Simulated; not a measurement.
# Ni2Pr2, PBE: a self-consistent calculation at fixed positions

Program: an electronic-structure code (development build), plane waves with its own PAW datasets. The cell is a known structure type with other elements put in, at an estimated volume. It was generated, and needn't be a real material.

## Input

Lengths are in Å, energies in eV and positions fractional. Keys for the starting density, mixing and convergence are left out.

```yaml
crystal:
  lattice:
    - [0.0, 5.134542, 5.134542]
    - [2.567271, 0.0, 2.567271]
    - [2.567271, 2.567271, 0.0]
  atoms:
    - { symbol: Ni, position: [0.0, 0.0, 0.0], spin: 1.68, spin_axis: [-0.08497, -0.61219, 0.78614] }
    - { symbol: Pr, position: [0.25, 0.5, 0.5] }
    - { symbol: Ni, position: [0.5, 0.0, 0.0], spin: 1.68, spin_axis: [-0.90068, -0.33236, 0.27986] }
    - { symbol: Pr, position: [0.75, 0.5, 0.5] }
kpoints:
  mp_grid: { grid: [3, 6, 6], shift: [0.5, 0.0, 0.0] }
magnetization:
  noncollinear: true
  spin_orbit: false
scf:
  occupations: { method: cold, width: 0.1358 }
hamiltonian:
  pseudopotentials: { kind: paw }
  xc: pbe
basis:
  ecutwfc: 420
```

## Result

The moments were held by a constraint that the input above leaves out: spin_locking {"lock_directions": true}.

- Free energy: -25547.0239 eV per cell, -6386.7560 eV per atom (its zero depends on the PAW datasets)
- Energy extrapolated to zero smearing: -25546.9982 eV per cell
- Valence electrons: 62
- k-points at the start of the run: 16
- Spin: spinor wavefunctions
- Total spin moment of the cell: about (0.1, 0.1, -0.1) μB

Electrons near each atom are the smooth valence density's integral over a sphere (radii in Å: Ni 1.38, Pr 1.40). The spheres may overlap, only waves up to 11 Å⁻¹ are summed, and the values aren't ionic charges. The spin moments are the program's own, under a smooth weight round each atom that overlaps its neighbours', so an atom can show some of a neighbour's spin and they needn't add up to the total.

| Atom | Electrons | Spin moment (x, y, z), μB |
|---|---|---|
| Ni 1 | 18.15 | 0.00, -0.01, 0.01 |
| Pr 2 | 10.99 | 0.05, 0.05, -0.06 |
| Ni 3 | 18.15 | -0.01, -0.01, 0.01 |
| Pr 4 | 10.99 | 0.05, 0.05, -0.06 |

Long-wave Fourier components of the smooth valence density, as its integral over the cell times exp(-iG·r), in electrons:

| h k l | d, Å | Re | Im |
|---|---|---|---|
| 0 0 1 | 2.964 | 16.1 | 0.00 |
| 0 1 0 | 2.964 | 16.1 | 0.00 |
| 2 0 0 | 2.964 | 16.1 | 0.00 |
| 2 1 1 | 2.964 | 16.1 | 0.00 |
| 0 1 1 | 2.567 | 33.7 | 0.00 |
| 2 0 1 | 2.567 | 33.7 | 0.00 |
| 2 1 0 | 2.567 | 33.7 | 0.00 |
| 0 1 -1 | 1.815 | 22.4 | 0.00 |
| 2 0 -1 | 1.815 | 22.4 | 0.00 |
| 2 1 2 | 1.815 | 22.4 | 0.00 |
| 2 2 1 | 1.815 | 22.4 | 0.00 |
| 2 -1 0 | 1.815 | 22.4 | 0.00 |
| 4 1 1 | 1.815 | 22.4 | 0.00 |
| 0 1 2 | 1.548 | 14.8 | 0.00 |

An open f shell has many self-consistent states, and a run often ends in a higher one.
